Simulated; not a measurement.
# PtCs2Cl6, PBE: a self-consistent calculation at fixed positions

Program: an electronic-structure code (development build), plane waves with its own PAW datasets. The cell is strained, with displaced atoms. It was generated, and needn't be a real material.

## Input

Lengths are in Å, energies in eV and positions fractional. Keys for the starting density, mixing and convergence are left out.

```yaml
crystal:
  lattice:
    - [0.066114, 5.149863, 5.017981]
    - [5.295697, -0.074226, 5.158321]
    - [5.12378, 5.118287, 0.097691]
  atoms:
    - { symbol: Pt, position: [0.02047, 0.026363, 0.999348] }
    - { symbol: Cs, position: [0.249595, 0.21273, 0.287946] }
    - { symbol: Cs, position: [0.744848, 0.760022, 0.78909] }
    - { symbol: Cl, position: [0.787179, 0.230366, 0.200601] }
    - { symbol: Cl, position: [0.250769, 0.774538, 0.194804] }
    - { symbol: Cl, position: [0.24335, 0.804026, 0.737917] }
    - { symbol: Cl, position: [0.731751, 0.233171, 0.758861] }
    - { symbol: Cl, position: [0.22127, 0.245328, 0.757737] }
    - { symbol: Cl, position: [0.771649, 0.758063, 0.256228] }
kpoints:
  mp_grid: { grid: [3, 3, 3], shift: [0.0, 0.0, 0.5] }
magnetization:
  spin_polarized: false
scf:
  occupations: { method: methfessel_paxton, width: 0.2489 }
  lower_state_search: "off"
hamiltonian:
  pseudopotentials: { kind: paw }
  xc: pbe
basis:
  ecutwfc: 420
```

## Result

- Free energy: -30350.9119 eV per cell, -3372.3235 eV per atom (its zero depends on the PAW datasets)
- Energy extrapolated to zero smearing: -30350.9121 eV per cell
- Valence electrons: 78
- k-points at the start of the run: 14
- Spin: not polarised

Electrons near each atom are the smooth valence density's integral over a sphere (radii in Å: Pt 1.40, Cs 1.40, Cl 1.28). The spheres may overlap, only waves up to 11 Å⁻¹ are summed, and the values aren't ionic charges.

| Atom | Electrons |
|---|---|
| Pt 1 | 17.29 |
| Cs 2 | 6.70 |
| Cs 3 | 6.70 |
| Cl 4 | 6.43 |
| Cl 5 | 6.28 |
| Cl 6 | 6.18 |
| Cl 7 | 6.11 |
| Cl 8 | 6.40 |
| Cl 9 | 6.14 |

Long-wave Fourier components of the smooth valence density, as the integral over the cell of the density times exp(-iG·r), in electrons:

| h k l | d, Å | Re | Im |
|---|---|---|---|
| 0 1 0 | 6.070 | 22.0 | -2.67 |
| 1 1 1 | 5.956 | 17.9 | -3.95 |
| 1 0 0 | 5.850 | 17.8 | -2.01 |
| 0 0 1 | 5.804 | 19.1 | 0.75 |
| 0 1 1 | 5.172 | 14.6 | -0.72 |
| 1 0 1 | 5.170 | 14.3 | -0.60 |
| 1 1 0 | 5.035 | 13.1 | -7.45 |
| 1 2 1 | 3.695 | 11.3 | -3.29 |
| 1 -1 0 | 3.694 | 12.4 | -0.64 |
| 0 1 -1 | 3.621 | 11.2 | -0.91 |
| 1 1 2 | 3.620 | 11.6 | -11.4 |
| 2 1 1 | 3.594 | 11.2 | -8.87 |
| 1 0 -1 | 3.527 | 11.5 | 1.50 |
| 0 2 1 | 3.172 | 5.50 | -3.32 |

This state isn't known to be the ground state.
